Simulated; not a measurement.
# Nb10Si6, r2SCAN: a self-consistent calculation at fixed positions

Program: an electronic-structure code (development build), plane waves with its own PAW datasets. The cell matches entry 1539187 of the Crystallography Open Database, at 0.980 times its volume per atom.

## Input

Lengths are in Å, energies in eV and positions fractional. Keys for the starting density, mixing and convergence are left out.

```yaml
crystal:
  lattice:
    - [7.48627053, 0.0, 0.0]
    - [-3.74313526, 6.483303, 0.0]
    - [0.0, 0.0, 5.21436226]
  atoms:
    - { symbol: Nb, position: [0.25, 0.0, 0.25] }
    - { symbol: Nb, position: [0.25, 0.25, 0.75] }
    - { symbol: Nb, position: [0.0, 0.25, 0.25] }
    - { symbol: Nb, position: [0.75, 0.0, 0.75] }
    - { symbol: Nb, position: [0.75, 0.75, 0.25] }
    - { symbol: Nb, position: [0.0, 0.75, 0.75] }
    - { symbol: Si, position: [0.61, 0.0, 0.25] }
    - { symbol: Si, position: [0.61, 0.61, 0.75] }
    - { symbol: Si, position: [0.0, 0.61, 0.25] }
    - { symbol: Si, position: [0.39, 0.0, 0.75] }
    - { symbol: Si, position: [0.39, 0.39, 0.25] }
    - { symbol: Si, position: [0.0, 0.39, 0.75] }
    - { symbol: Nb, position: [0.3333, 0.6667, 0.0] }
    - { symbol: Nb, position: [0.6666, 0.3333, 0.5] }
    - { symbol: Nb, position: [0.6667, 0.3333, 0.0] }
    - { symbol: Nb, position: [0.3334, 0.6667, 0.5] }
kpoints:
  mp_grid: { grid: [3, 3, 4], shift: [0.0, 0.0, 0.0] }
magnetization:
  spin_polarized: false
scf:
  occupations: { method: methfessel_paxton, width: 0.0938 }
  lower_state_search: "off"
hamiltonian:
  pseudopotentials: { kind: paw }
  xc: r2scan
basis:
  ecutwfc: 500
```

## Result

- Free energy: -49480.6673 eV per cell, -3092.5417 eV per atom (its zero depends on the PAW datasets)
- Energy extrapolated to zero smearing: -49480.6703 eV per cell
- Valence electrons: 154
- k-points at the start of the run: 14
- Spin: not polarised

Electrons near each atom are the smooth valence density's integral over a sphere (radii in Å: Nb 1.40, Si 1.40). The spheres may overlap, only waves up to 11 Å⁻¹ are summed, and the values aren't ionic charges.

| Atom | Electrons |
|---|---|
| Nb 1 | 11.36 |
| Nb 2 | 11.36 |
| Nb 3 | 11.36 |
| Nb 4 | 11.36 |
| Nb 5 | 11.36 |
| Nb 6 | 11.36 |
| Si 7 | 3.90 |
| Si 8 | 3.90 |
| Si 9 | 3.90 |
| Si 10 | 3.90 |
| Si 11 | 3.90 |
| Si 12 | 3.90 |
| Nb 13 | 11.73 |
| Nb 14 | 11.73 |
| Nb 15 | 11.73 |
| Nb 16 | 11.73 |

Long-wave Fourier components of the smooth valence density, as its integral over the cell times exp(-iG·r), in electrons:

| h k l | d, Å | Re | Im |
|---|---|---|---|
| 0 1 0 | 6.483 | -3.34 | 0.00 |
| 1 0 0 | 6.483 | -3.35 | 0.00 |
| 1 -1 0 | 6.483 | -3.35 | 0.00 |
| 1 1 0 | 3.743 | 12.1 | 0.00 |
| 1 -2 0 | 3.743 | 12.1 | 0.00 |
| 2 -1 0 | 3.743 | 12.1 | 0.00 |
| 0 2 0 | 3.242 | -25.9 | 0.00 |
| 2 0 0 | 3.242 | -25.9 | 0.00 |
| 2 -2 0 | 3.242 | -25.9 | 0.00 |
| 1 1 1 | 3.041 | -22.3 | 0.00 |
| 1 1 -1 | 3.041 | 22.3 | 0.00 |
| 1 -2 1 | 3.041 | -22.3 | 0.00 |
| 1 -2 -1 | 3.041 | 22.3 | 0.00 |
| 2 -1 1 | 3.041 | 22.3 | 0.00 |

This state isn't known to be the ground state.
